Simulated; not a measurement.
# Sc2Co6B4, a composed functional: a self-consistent calculation at fixed positions

Program: an electronic-structure code (development build), plane waves with its own PAW datasets. The cell is strained, with displaced atoms. It was generated, and needn't be a real material.

## Input

Lengths are in Å, energies in eV and positions fractional. Keys for the starting density, mixing and convergence are left out.

```yaml
crystal:
  lattice:
    - [4.809441, 0.126163, 0.04682]
    - [-2.266951, 4.12049, 2.795381]
    - [2.32397, -4.101284, 2.814885]
  atoms:
    - { symbol: Sc, position: [0.00354, 0.997849, 0.997163] }
    - { symbol: Sc, position: [0.002956, 0.489543, 0.495954] }
    - { symbol: Co, position: [0.499858, 0.246771, 0.249513] }
    - { symbol: Co, position: [0.501056, 0.74763, 0.743002] }
    - { symbol: Co, position: [0.495, 0.502345, 0.005267] }
    - { symbol: Co, position: [0.498658, 0.003872, 0.499785] }
    - { symbol: Co, position: [0.992819, 0.49572, 0.997353] }
    - { symbol: Co, position: [0.995644, 0.002015, 0.506559] }
    - { symbol: B, position: [0.333857, 0.832422, 0.162985] }
    - { symbol: B, position: [0.324789, 0.330987, 0.666611] }
    - { symbol: B, position: [0.67253, 0.675334, 0.337455] }
    - { symbol: B, position: [0.673876, 0.168204, 0.827827] }
kpoints:
  mp_grid: { grid: [4, 4, 4], shift: [0.5, 0.0, 0.0] }
magnetization:
  spin_polarized: false
scf:
  occupations: { method: fermi_dirac, width: 0.0156 }
  lower_state_search: "off"
hamiltonian:
  pseudopotentials: { kind: paw }
  xc:
    exchange: { pbe: { weight: 1.0, kappa: 0.823, mu: 0.2415 } }
    correlation: lda
basis:
  ecutwfc: 420
```

## Result

- Free energy: -35955.9428 eV per cell, -2996.3286 eV per atom (its zero depends on the PAW datasets)
- Energy extrapolated to zero smearing: -35955.9402 eV per cell
- Valence electrons: 136
- k-points at the start of the run: 32
- Spin: not polarised

Electrons near each atom are the smooth valence density's integral over a sphere (radii in Å: Sc 1.40, Co 1.39, B 1.15). The spheres may overlap, only waves up to 11 Å⁻¹ are summed, and the values aren't ionic charges.

| Atom | Electrons |
|---|---|
| Sc 1 | 9.85 |
| Sc 2 | 9.86 |
| Co 3 | 17.84 |
| Co 4 | 17.86 |
| Co 5 | 17.91 |
| Co 6 | 17.99 |
| Co 7 | 17.83 |
| Co 8 | 17.88 |
| B 9 | 3.46 |
| B 10 | 3.52 |
| B 11 | 3.51 |
| B 12 | 3.53 |

Long-wave Fourier components of the smooth valence density, as its integral over the cell times exp(-iG·r), in electrons:

| h k l | d, Å | Re | Im |
|---|---|---|---|
| 0 1 0 | 4.667 | 0.20 | -1.14 |
| 0 0 1 | 4.642 | -0.68 | 0.37 |
| 1 0 0 | 4.260 | -16.8 | 0.26 |
| 0 1 -1 | 4.170 | -17.1 | -0.25 |
| 1 -1 1 | 4.072 | -17.0 | -0.56 |
| 1 0 1 | 3.685 | 0.43 | 1.11 |
| 1 -1 0 | 3.614 | 0.03 | 1.04 |
| 1 1 0 | 2.823 | -0.25 | -0.67 |
| 0 1 1 | 2.805 | -56.2 | 0.71 |
| 1 0 -1 | 2.780 | 0.63 | -1.30 |
| 1 -1 2 | 2.703 | 1.06 | -1.54 |
| 1 -2 1 | 2.684 | -0.53 | 0.82 |
| 0 2 -1 | 2.497 | 0.64 | 0.36 |
| 0 1 -2 | 2.485 | -1.02 | -0.05 |

This state isn't known to be the ground state.
